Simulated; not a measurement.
# S8CuFeCr4, r2SCAN: a self-consistent calculation at fixed positions

Program: an electronic-structure code (development build), plane waves with its own PAW datasets. The cell is strained, with displaced atoms. It was generated, and needn't be a real material.

## Input

Lengths are in Å, energies in eV and positions fractional. Keys for the starting density, mixing and convergence are left out.

```yaml
crystal:
  lattice:
    - [-0.0036, 5.026318, 5.02308]
    - [5.016846, 0.001092, 5.018389]
    - [5.03256, 5.037341, -0.014623]
  atoms:
    - { symbol: S, position: [0.603631, 0.616496, 0.61258] }
    - { symbol: S, position: [0.147188, 0.625751, 0.611735] }
    - { symbol: S, position: [0.623925, 0.592613, 0.160099] }
    - { symbol: S, position: [0.608955, 0.140651, 0.624853] }
    - { symbol: S, position: [0.12323, 0.121461, 0.146784] }
    - { symbol: S, position: [0.600591, 0.124346, 0.130893] }
    - { symbol: S, position: [0.140426, 0.099172, 0.61872] }
    - { symbol: S, position: [0.129311, 0.615268, 0.118571] }
    - { symbol: Cu, position: [0.759205, 0.743298, 0.75196] }
    - { symbol: Fe, position: [0.000845, 0.996492, 0.990837] }
    - { symbol: Cr, position: [0.373603, 0.376164, 0.371966] }
    - { symbol: Cr, position: [0.885531, 0.3653, 0.38271] }
    - { symbol: Cr, position: [0.389704, 0.358966, 0.879069] }
    - { symbol: Cr, position: [0.362422, 0.882964, 0.379675] }
kpoints:
  mp_grid: { grid: [3, 3, 3], shift: [0.5, 0.0, 0.0] }
magnetization:
  spin_polarized: false
scf:
  occupations: { method: fermi_dirac }
  lower_state_search: "off"
hamiltonian:
  pseudopotentials: { kind: paw }
  xc: r2scan
basis:
  ecutwfc: 500
```

## Result

- Free energy: -31897.8177 eV per cell, -2278.4156 eV per atom (its zero depends on the PAW datasets)
- Energy extrapolated to zero smearing: -31897.4938 eV per cell
- Valence electrons: 139
- k-points at the start of the run: 14
- Spin: not polarised

Electrons near each atom are the smooth valence density's integral over a sphere (radii in Å: S 1.32, Cu 1.40, Fe 1.40, Cr 1.40). The spheres may overlap, only waves up to 11 Å⁻¹ are summed, and the values aren't ionic charges.

| Atom | Electrons |
|---|---|
| S 1 | 5.39 |
| S 2 | 5.39 |
| S 3 | 5.36 |
| S 4 | 5.38 |
| S 5 | 5.39 |
| S 6 | 5.44 |
| S 7 | 5.49 |
| S 8 | 5.40 |
| Cu 9 | 18.59 |
| Fe 10 | 15.80 |
| Cr 11 | 13.22 |
| Cr 12 | 13.23 |
| Cr 13 | 13.30 |
| Cr 14 | 13.46 |

Long-wave Fourier components of the smooth valence density, as the integral over the cell of the density times exp(-iG·r), in electrons:

| h k l | d, Å | Re | Im |
|---|---|---|---|
| 0 0 1 | 5.822 | -5.07 | -0.53 |
| 1 0 0 | 5.806 | -3.58 | -2.68 |
| 1 1 1 | 5.800 | -5.39 | 4.05 |
| 0 1 0 | 5.798 | -2.66 | -2.01 |
| 1 0 1 | 5.031 | -4.90 | 2.07 |
| 1 1 0 | 5.028 | -0.94 | 0.61 |
| 0 1 1 | 5.027 | -4.03 | 0.62 |
| 1 0 -1 | 3.562 | 28.0 | 0.98 |
| 1 1 2 | 3.560 | 28.1 | 0.41 |
| 0 1 -1 | 3.560 | 28.2 | -1.08 |
| 2 1 1 | 3.553 | 28.2 | -0.58 |
| 1 -1 0 | 3.552 | 27.7 | -5.47 |
| 1 2 1 | 3.548 | 27.8 | 3.59 |
| 1 0 2 | 3.038 | 23.4 | -25.8 |

This state isn't known to be the ground state. Spin polarisation was switched off, and a magnetic state may lie much lower.
